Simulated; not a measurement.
# NiMn, PBEsol: a self-consistent calculation at fixed positions

Program: an electronic-structure code (development build), plane waves with its own PAW datasets. The cell is a known structure type with other elements put in, at an estimated volume, with no exact symmetry. It was generated, and needn't be a real material.

## Input

Lengths are in Å, energies in eV and positions fractional. Keys for the starting density, mixing and convergence are left out.

```yaml
crystal:
  lattice:
    - [2.95890182, 0.10738707, -0.07515847]
    - [-0.03564356, 2.94817805, -0.24080608]
    - [0.0753453, 0.0678358, 2.93616801]
  atoms:
    - { symbol: Ni, position: [0.009022818, 0.995538246, 0.999640437], spin: 1.6, spin_axis: [0.0, 0.0, 1.0] }
    - { symbol: Mn, position: [0.512813836, 0.484391293, 0.515192012], spin: 3.59, spin_axis: [0.86603, 0.0, -0.5] }
kpoints:
  mp_grid: { grid: [6, 6, 6], shift: [0.0, 0.0, 0.5] }
magnetization:
  noncollinear: true
  spin_orbit: false
scf:
  occupations: { method: fermi_dirac }
hamiltonian:
  pseudopotentials: { kind: paw }
  xc: pbesol
basis:
  ecutwfc: 420
```

## Result

The moments were held by a constraint that the input above leaves out: spin_locking {"lock_directions": true}.

- Free energy: -9673.3009 eV per cell, -4836.6504 eV per atom (its zero depends on the PAW datasets)
- Energy extrapolated to zero smearing: -9673.2592 eV per cell
- Valence electrons: 33
- k-points at the start of the run: 108
- Spin: spinor wavefunctions
- Total spin moment of the cell: about (3.2, 0.0, -1.9) μB

Electrons near each atom are the smooth valence density's integral over a sphere (radii in Å: Ni 1.38, Mn 1.40). The spheres may overlap, only waves up to 11 Å⁻¹ are summed, and the values aren't ionic charges. The spin moments are the program's own, under a smooth weight round each atom that overlaps its neighbours', so an atom can show some of a neighbour's spin and they needn't add up to the total.

| Atom | Electrons | Spin moment (x, y, z), μB |
|---|---|---|
| Ni 1 | 17.79 | 0.09, 0.00, -0.05 |
| Mn 2 | 14.49 | 2.91, 0.00, -1.68 |

Long-wave Fourier components of the smooth valence density, as the integral over the cell of the density times exp(-iG·r), in electrons:

| h k l | d, Å | Re | Im |
|---|---|---|---|
| 1 0 0 | 2.961 | 3.27 | 0.06 |
| 0 1 0 | 2.952 | 3.31 | -0.63 |
| 0 0 1 | 2.933 | 3.30 | 1.01 |
| 0 1 -1 | 2.144 | 18.9 | 1.82 |
| 1 1 0 | 2.119 | 18.8 | -0.17 |
| 1 0 1 | 2.086 | 18.4 | -1.95 |
| 1 0 -1 | 2.081 | 18.5 | -0.52 |
| 1 -1 0 | 2.064 | 18.2 | -2.27 |
| 0 1 1 | 2.022 | 18.1 | 0.34 |
| 1 1 -1 | 1.751 | 2.80 | -1.01 |
| 1 -1 1 | 1.723 | 2.95 | 0.97 |
| 1 1 1 | 1.685 | 2.73 | 0.24 |
| 1 -1 -1 | 1.655 | 2.68 | -0.26 |
| 2 0 0 | 1.480 | 12.7 | -1.69 |
